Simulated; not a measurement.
# LaCsNb2C7, PBE: a self-consistent calculation at fixed positions

Program: an electronic-structure code (development build), plane waves with its own PAW datasets. The cell is disordered. It was generated, and needn't be a real material.

## Input

Lengths are in Å, energies in eV and positions fractional. Keys for the starting density, mixing and convergence are left out.

```yaml
crystal:
  lattice:
    - [5.861338, 1.243642, 0.18645]
    - [0.265219, 4.869439, -0.254578]
    - [-0.72171, -0.423003, 6.388526]
  atoms:
    - { symbol: La, position: [0.756071, 0.944225, 0.366303] }
    - { symbol: Cs, position: [0.230877, 0.19083, 0.650684] }
    - { symbol: Nb, position: [0.646946, 0.5472, 0.672142] }
    - { symbol: Nb, position: [0.380856, 0.418705, 0.148205] }
    - { symbol: C, position: [0.823707, 0.152348, 0.858794] }
    - { symbol: C, position: [0.251898, 0.721592, 0.879803] }
    - { symbol: C, position: [0.958249, 0.445929, 0.177849] }
    - { symbol: C, position: [0.283194, 0.91753, 0.139444] }
    - { symbol: C, position: [0.572558, 0.724993, 0.022386] }
    - { symbol: C, position: [0.879775, 0.770777, 0.982983] }
    - { symbol: C, position: [0.972459, 0.768609, 0.720722] }
kpoints:
  mp_grid: { grid: [3, 4, 3], shift: [0.5, 0.0, 0.0] }
magnetization:
  spin_polarized: false
scf:
  occupations: { method: fermi_dirac }
  lower_state_search: "off"
hamiltonian:
  pseudopotentials: { kind: paw }
  xc: pbe
basis:
  ecutwfc: 420
```

## Result

- Free energy: -22759.4506 eV per cell, -2069.0410 eV per atom (its zero depends on the PAW datasets)
- Energy extrapolated to zero smearing: -22759.2986 eV per cell
- Valence electrons: 74
- k-points at the start of the run: 19
- Spin: not polarised

Electrons near each atom are the smooth valence density's integral over a sphere (radii in Å: La 1.40, Cs 1.40, Nb 1.40, C 1.06). The spheres may overlap, only waves up to 11 Å⁻¹ are summed, and the values aren't ionic charges.

| Atom | Electrons |
|---|---|
| La 1 | 8.32 |
| Cs 2 | 6.78 |
| Nb 3 | 11.17 |
| Nb 4 | 11.09 |
| C 5 | 3.27 |
| C 6 | 3.53 |
| C 7 | 3.21 |
| C 8 | 3.42 |
| C 9 | 3.52 |
| C 10 | 3.41 |
| C 11 | 3.56 |

Long-wave Fourier components of the smooth valence density, as its integral over the cell times exp(-iG·r), in electrons:

| h k l | d, Å | Re | Im |
|---|---|---|---|
| 0 0 1 | 6.381 | 6.70 | 2.69 |
| 1 0 0 | 5.780 | -6.16 | 4.45 |
| 0 1 0 | 4.692 | -7.92 | 5.83 |
| 1 0 -1 | 4.425 | 3.41 | -10.7 |
| 1 1 0 | 4.191 | 1.19 | 2.50 |
| 1 0 1 | 4.155 | -5.98 | -3.93 |
| 0 1 -1 | 3.982 | -1.24 | 5.70 |
| 1 1 -1 | 3.749 | -6.86 | -0.71 |
| 0 1 1 | 3.607 | -6.88 | 1.37 |
| 1 1 1 | 3.300 | 13.5 | 6.64 |
| 1 -1 0 | 3.265 | 14.5 | -0.06 |
| 0 0 2 | 3.191 | -7.72 | -12.2 |
| 1 -1 1 | 2.951 | 4.89 | 4.38 |
| 2 0 0 | 2.890 | -8.00 | 4.65 |

This state isn't known to be the ground state.
